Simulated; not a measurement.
# Si2Sn4, a composed functional: a self-consistent calculation at fixed positions

Program: an electronic-structure code (development build), plane waves with its own PAW datasets. The cell is a known structure type with other elements put in, at an estimated volume. It was generated, and needn't be a real material.

## Input

Lengths are in Å, energies in eV and positions fractional. Keys for the starting density, mixing and convergence are left out.

```yaml
crystal:
  lattice:
    - [2.703032, 4.681787, 0.0]
    - [-2.703032, 4.681787, 0.0]
    - [0.0, 0.0, 7.039566]
  atoms:
    - { symbol: Si, position: [0.3333, 0.3334, 0.276] }
    - { symbol: Si, position: [0.6666, 0.6667, 0.776] }
    - { symbol: Sn, position: [0.0, 0.0, 0.028] }
    - { symbol: Sn, position: [0.0, 0.0, 0.528] }
    - { symbol: Sn, position: [0.3333, 0.3334, 0.796] }
    - { symbol: Sn, position: [0.6666, 0.6667, 0.296] }
kpoints:
  mp_grid: { grid: [2, 2, 2], shift: [0, 0, 0] }
magnetization:
  spin_polarized: false
scf:
  occupations: { method: fermi_dirac }
hamiltonian:
  pseudopotentials: { kind: paw }
  xc: { exchange: pbe, correlation: pbe, exx: { coeff: 0.068 } }
basis:
  ecutwfc: 420
```

## Result

The hybrid ran on the mesh above. Its free energy and density were then corrected to a 4×4×3 mesh, by adding the change that a PBE run showed between the two meshes.

- Free energy: -25369.0549 eV per cell, -4228.1758 eV per atom (its zero depends on the PAW datasets)
- Valence electrons: 64
- k-points at the start of the run: 6
- Spin: not polarised

Electrons near each atom are the smooth valence density's integral over a sphere (radii in Å: Si 1.40, Sn 1.40). The spheres may overlap, only waves up to 11 Å⁻¹ are summed, and the values aren't ionic charges.

| Atom | Electrons |
|---|---|
| Si 1 | 2.74 |
| Si 2 | 2.74 |
| Sn 3 | 11.96 |
| Sn 4 | 11.96 |
| Sn 5 | 12.01 |
| Sn 6 | 12.01 |

Long-wave Fourier components of the smooth valence density, as its integral over the cell times exp(-iG·r), in electrons:

| h k l | d, Å | Re | Im |
|---|---|---|---|
| 0 1 0 | 4.682 | 8.41 | 0.00 |
| 1 0 0 | 4.682 | 8.41 | 0.00 |
| 1 1 0 | 4.682 | 8.41 | 0.00 |
| 0 1 1 | 3.898 | 13.2 | -4.35 |
| 0 1 -1 | 3.898 | -13.2 | -4.34 |
| 1 0 1 | 3.898 | 13.2 | -4.34 |
| 1 0 -1 | 3.898 | -13.2 | -4.35 |
| 1 1 1 | 3.898 | -13.2 | 4.34 |
| 1 1 -1 | 3.898 | 13.2 | 4.34 |
| 0 0 2 | 3.520 | -0.99 | 4.66 |
| 0 1 2 | 2.813 | 21.4 | -9.67 |
| 0 1 -2 | 2.813 | 21.4 | 9.67 |
| 1 0 2 | 2.813 | 21.4 | -9.67 |
| 1 0 -2 | 2.813 | 21.4 | 9.67 |

This state isn't known to be the ground state.
